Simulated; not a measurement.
# Ti4Yb2, a composed functional: a self-consistent calculation at fixed positions

Program: an electronic-structure code (development build), plane waves with its own PAW datasets. The cell is a known structure type with other elements put in, at an estimated volume. It was generated, and needn't be a real material.

## Input

Lengths are in Å, energies in eV and positions fractional. Keys for the starting density, mixing and convergence are left out.

```yaml
crystal:
  lattice:
    - [0.0, 3.7529664, 3.7529664]
    - [3.7529664, 0.0, 3.7529664]
    - [3.7529664, 3.7529664, 0.0]
  atoms:
    - { symbol: Ti, position: [0.625, 0.625, 0.625] }
    - { symbol: Ti, position: [0.125, 0.625, 0.625] }
    - { symbol: Ti, position: [0.625, 0.625, 0.125] }
    - { symbol: Ti, position: [0.625, 0.125, 0.625] }
    - { symbol: Yb, position: [0.0, 0.0, 0.0] }
    - { symbol: Yb, position: [0.25, 0.25, 0.25] }
kpoints:
  mp_grid: { grid: [4, 4, 4], shift: [0.0, 0.0, 0.0] }
magnetization:
  spin_polarized: false
scf:
  occupations: { method: methfessel_paxton, width: 0.0192 }
  lower_state_search: "off"
hamiltonian:
  pseudopotentials: { kind: paw }
  xc: { exchange: b88, correlation: lda }
basis:
  ecutwfc: 420
```

## Result

- Free energy: -37929.4791 eV per cell, -6321.5798 eV per atom (its zero depends on the PAW datasets)
- Energy extrapolated to zero smearing: -37929.4787 eV per cell
- Valence electrons: 96
- k-points at the start of the run: 8
- Spin: not polarised

Electrons near each atom are the smooth valence density's integral over a sphere (radii in Å: Ti 1.40, Yb 1.40). The spheres may overlap, only waves up to 11 Å⁻¹ are summed, and the values aren't ionic charges.

| Atom | Electrons |
|---|---|
| Ti 1 | 11.32 |
| Ti 2 | 11.32 |
| Ti 3 | 11.32 |
| Ti 4 | 11.32 |
| Yb 5 | 22.34 |
| Yb 6 | 22.34 |

Long-wave Fourier components of the smooth valence density, as its integral over the cell times exp(-iG·r), in electrons:

| h k l | d, Å | Re | Im |
|---|---|---|---|
| 0 0 1 | 4.334 | 6.41 | -6.41 |
| 0 1 0 | 4.334 | 6.41 | -6.41 |
| 1 0 0 | 4.334 | 6.41 | -6.41 |
| 1 1 1 | 4.334 | 6.41 | 6.41 |
| 0 1 -1 | 2.654 | 30.5 | 0.00 |
| 1 0 -1 | 2.654 | 30.5 | 0.00 |
| 1 1 2 | 2.654 | 30.5 | 0.00 |
| 1 2 1 | 2.654 | 30.5 | 0.00 |
| 1 -1 0 | 2.654 | 30.5 | 0.00 |
| 2 1 1 | 2.654 | 30.5 | 0.00 |
| 0 1 2 | 2.263 | 21.4 | 21.4 |
| 0 2 1 | 2.263 | 21.4 | 21.4 |
| 1 0 2 | 2.263 | 21.4 | 21.4 |
| 1 1 -1 | 2.263 | 21.4 | -21.4 |

This state isn't known to be the ground state.
